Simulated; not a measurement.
# Pt3Cl, PBE: a self-consistent calculation at fixed positions

Program: an electronic-structure code (development build), plane waves with its own PAW datasets. The cell is a known structure type with other elements put in, then strained and with its atoms displaced. It was generated, and needn't be a real material.

## Input

Lengths are in Å, energies in eV and positions fractional. Keys for the starting density, mixing and convergence are left out.

```yaml
crystal:
  lattice:
    - [4.148986, -0.009047, -0.010435]
    - [-0.009047, 4.133198, -0.011969]
    - [-0.010435, -0.011969, 4.141242]
  atoms:
    - { symbol: Pt, position: [0.007182, 0.514043, 0.506897] }
    - { symbol: Pt, position: [0.405337, 0.019158, 0.571859] }
    - { symbol: Pt, position: [0.416501, 0.552898, 0.984922] }
    - { symbol: Cl, position: [0.988158, 0.037509, 0.040442] }
kpoints:
  mp_grid: { grid: [4, 4, 4], shift: [0.0, 0.0, 0.5] }
magnetization:
  spin_polarized: false
scf:
  occupations: { method: fermi_dirac }
  lower_state_search: "off"
hamiltonian:
  pseudopotentials: { kind: paw }
  xc: pbe
basis:
  ecutwfc: 420
```

## Result

- Free energy: -38644.9299 eV per cell, -9661.2325 eV per atom (its zero depends on the PAW datasets)
- Energy extrapolated to zero smearing: -38644.8227 eV per cell
- Valence electrons: 61
- k-points at the start of the run: 32
- Spin: not polarised

Electrons near each atom are the smooth valence density's integral over a sphere (radii in Å: Pt 1.40, Cl 1.28). The spheres may overlap, only waves up to 11 Å⁻¹ are summed, and the values aren't ionic charges.

| Atom | Electrons |
|---|---|
| Pt 1 | 16.84 |
| Pt 2 | 16.86 |
| Pt 3 | 16.85 |
| Cl 4 | 6.15 |

Long-wave Fourier components of the smooth valence density, as its integral over the cell times exp(-iG·r), in electrons:

| h k l | d, Å | Re | Im |
|---|---|---|---|
| 1 0 0 | 4.149 | -4.70 | -14.7 |
| 0 0 1 | 4.141 | -7.67 | 6.66 |
| 0 1 0 | 4.133 | -8.26 | 2.90 |
| 1 0 -1 | 2.938 | -11.8 | 5.94 |
| 1 -1 0 | 2.935 | -8.49 | 1.69 |
| 0 1 -1 | 2.934 | -5.75 | 0.55 |
| 1 0 1 | 2.924 | -5.41 | -4.23 |
| 1 1 0 | 2.922 | -6.22 | -1.87 |
| 0 1 1 | 2.917 | -5.72 | 5.21 |
| 1 1 -1 | 2.396 | 24.0 | 7.02 |
| 1 -1 1 | 2.395 | 23.7 | 9.18 |
| 1 -1 -1 | 2.394 | 19.6 | 15.5 |
| 1 1 1 | 2.379 | 26.6 | 0.18 |
| 2 0 0 | 2.075 | 14.2 | 11.7 |

This state isn't known to be the ground state.
